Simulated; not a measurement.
# Bi2Ba2S8B2, r2SCAN: a self-consistent calculation at fixed positions

Program: an electronic-structure code (development build), plane waves with its own PAW datasets. The cell matches entry 4316058 of the Crystallography Open Database, at 0.992 times its volume per atom.

## Input

Lengths are in Å, energies in eV and positions fractional. Keys for the starting density, mixing and convergence are left out.

```yaml
crystal:
  lattice:
    - [0.0, 6.228624, 0.0]
    - [7.47401, -3.114312, 0.0]
    - [1.516333, 0.0, -7.384356]
  atoms:
    - { symbol: Bi, position: [0.4535, 0.907, 0.2573] }
    - { symbol: Bi, position: [0.5465, 0.093, 0.7427] }
    - { symbol: Ba, position: [0.81908, 0.63816, 0.69226] }
    - { symbol: Ba, position: [0.18092, 0.36184, 0.30774] }
    - { symbol: S, position: [0.3411, 0.6822, 0.5497] }
    - { symbol: S, position: [0.6589, 0.3178, 0.4503] }
    - { symbol: S, position: [0.9657, 0.9314, 0.3195] }
    - { symbol: S, position: [0.0343, 0.0686, 0.6805] }
    - { symbol: S, position: [0.61098, 0.71916, 0.0688] }
    - { symbol: S, position: [0.89182, 0.28084, 0.9312] }
    - { symbol: S, position: [0.38902, 0.28084, 0.9312] }
    - { symbol: S, position: [0.10818, 0.71916, 0.0688] }
    - { symbol: B, position: [0.8969, 0.7938, 0.1556] }
    - { symbol: B, position: [0.1031, 0.2062, 0.8444] }
kpoints:
  mp_grid: { grid: [3, 3, 3], shift: [0.0, 0.5, 0.5] }
magnetization:
  spin_polarized: false
scf:
  occupations: { method: fermi_dirac }
  lower_state_search: "off"
hamiltonian:
  pseudopotentials: { kind: paw }
  xc: r2scan
basis:
  ecutwfc: 500
```

## Result

- Free energy: -44326.1088 eV per cell, -3166.1506 eV per atom (its zero depends on the PAW datasets)
- Energy extrapolated to zero smearing: -44326.1088 eV per cell
- Valence electrons: 104
- k-points at the start of the run: 10
- Spin: not polarised

Electrons near each atom are the smooth valence density's integral over a sphere (radii in Å: Bi 1.40, Ba 1.40, S 1.32, B 1.15). The spheres may overlap, only waves up to 11 Å⁻¹ are summed, and the values aren't ionic charges.

| Atom | Electrons |
|---|---|
| Bi 1 | 12.68 |
| Bi 2 | 12.68 |
| Ba 3 | 7.32 |
| Ba 4 | 7.32 |
| S 5 | 5.31 |
| S 6 | 5.31 |
| S 7 | 5.58 |
| S 8 | 5.58 |
| S 9 | 5.53 |
| S 10 | 5.53 |
| S 11 | 5.53 |
| S 12 | 5.53 |
| B 13 | 3.41 |
| B 14 | 3.41 |

Long-wave Fourier components of the smooth valence density, as the integral over the cell of the density times exp(-iG·r), in electrons:

| h k l | d, Å | Re | Im |
|---|---|---|---|
| 0 0 1 | 7.384 | 0.51 | 0.00 |
| 0 1 0 | 7.321 | 14.0 | 0.00 |
| 0 1 1 | 5.817 | 15.8 | 0.00 |
| 1 0 0 | 5.732 | -9.25 | 0.00 |
| 1 -1 0 | 5.732 | -9.25 | 0.00 |
| 0 1 -1 | 4.744 | -15.1 | 0.00 |
| 1 0 1 | 4.711 | -8.47 | 0.00 |
| 1 -1 -1 | 4.711 | -8.47 | 0.00 |
| 1 0 -1 | 4.364 | 11.8 | 0.00 |
| 1 -1 1 | 4.364 | 11.8 | 0.00 |
| 1 1 0 | 3.842 | -10.0 | 0.00 |
| 1 -2 0 | 3.842 | -10.0 | 0.00 |
| 0 0 2 | 3.692 | -16.7 | 0.00 |
| 0 2 0 | 3.661 | -10.0 | 0.00 |

This state isn't known to be the ground state.
